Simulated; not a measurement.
# CrS2Li, r2SCANh: a self-consistent calculation at fixed positions

Program: an electronic-structure code (development build), plane waves with its own PAW datasets. The cell matches entry 4344371 of the Crystallography Open Database, at 0.996 times its volume per atom.

## Input

Lengths are in Å, energies in eV and positions fractional. Keys for the starting density, mixing and convergence are left out.

```yaml
crystal:
  lattice:
    - [1.725794, 2.98916, 0.0]
    - [-1.725794, 2.98916, 0.0]
    - [0.0, 0.0, 6.012316]
  atoms:
    - { symbol: Cr, position: [0.0, 0.0, 0.0], spin: 3.0 }
    - { symbol: S, position: [0.3333, 0.3334, 0.2247] }
    - { symbol: S, position: [0.6667, 0.6666, 0.7753] }
    - { symbol: Li, position: [0.0, 0.0, 0.5] }
kpoints:
  mp_grid: { grid: [4, 4, 2], shift: [0, 0, 0] }
magnetization:
  spin_polarized: true
scf:
  occupations: { method: fermi_dirac }
hamiltonian:
  pseudopotentials: { kind: paw }
  xc: r2scanh
basis:
  ecutwfc: 500
```

## Result

The hybrid ran on the mesh above. Its free energy and density were then corrected to a 6×6×3 mesh, by adding the change that an r2SCAN run showed between the two meshes.

- Free energy: -5403.9083 eV per cell, -1350.9771 eV per atom (its zero depends on the PAW datasets)
- Valence electrons: 29
- k-points at the start of the run: 14
- Spin: collinear
- Total spin moment of the cell: about 3.0 μB

Electrons near each atom are the smooth valence density's integral over a sphere (radii in Å: Cr 1.40, S 1.32, Li 1.40). The spheres may overlap, only waves up to 11 Å⁻¹ are summed, and the values aren't ionic charges. The spin moments are the program's own, from other spheres that don't overlap.

| Atom | Electrons | Spin moment, μB |
|---|---|---|
| Cr 1 | 13.39 | 2.80 |
| S 2 | 5.51 | -0.06 |
| S 3 | 5.51 | -0.06 |
| Li 4 | 2.75 | 0.00 |

Long-wave Fourier components of the smooth valence density, as its integral over the cell times exp(-iG·r), in electrons:

| h k l | d, Å | Re | Im |
|---|---|---|---|
| 0 0 1 | 6.012 | 11.4 | 0.00 |
| 0 0 2 | 3.006 | 6.08 | 0.00 |
| 0 1 0 | 2.989 | 8.48 | 0.00 |
| 1 0 0 | 2.989 | 8.48 | 0.00 |
| 1 1 0 | 2.989 | 8.48 | 0.00 |
| 0 1 1 | 2.677 | 2.89 | 0.00 |
| 0 1 -1 | 2.677 | 10.2 | 0.00 |
| 1 0 1 | 2.677 | 2.89 | 0.00 |
| 1 0 -1 | 2.677 | 10.2 | 0.00 |
| 1 1 1 | 2.677 | 10.2 | 0.00 |
| 1 1 -1 | 2.677 | 2.89 | 0.00 |
| 0 1 2 | 2.120 | 8.93 | 0.00 |
| 0 1 -2 | 2.120 | 10.1 | 0.00 |
| 1 0 2 | 2.120 | 8.93 | 0.00 |

This state isn't known to be the ground state. A hybrid can settle in a wrong state on a partly filled d or f shell, so these values are doubtful.
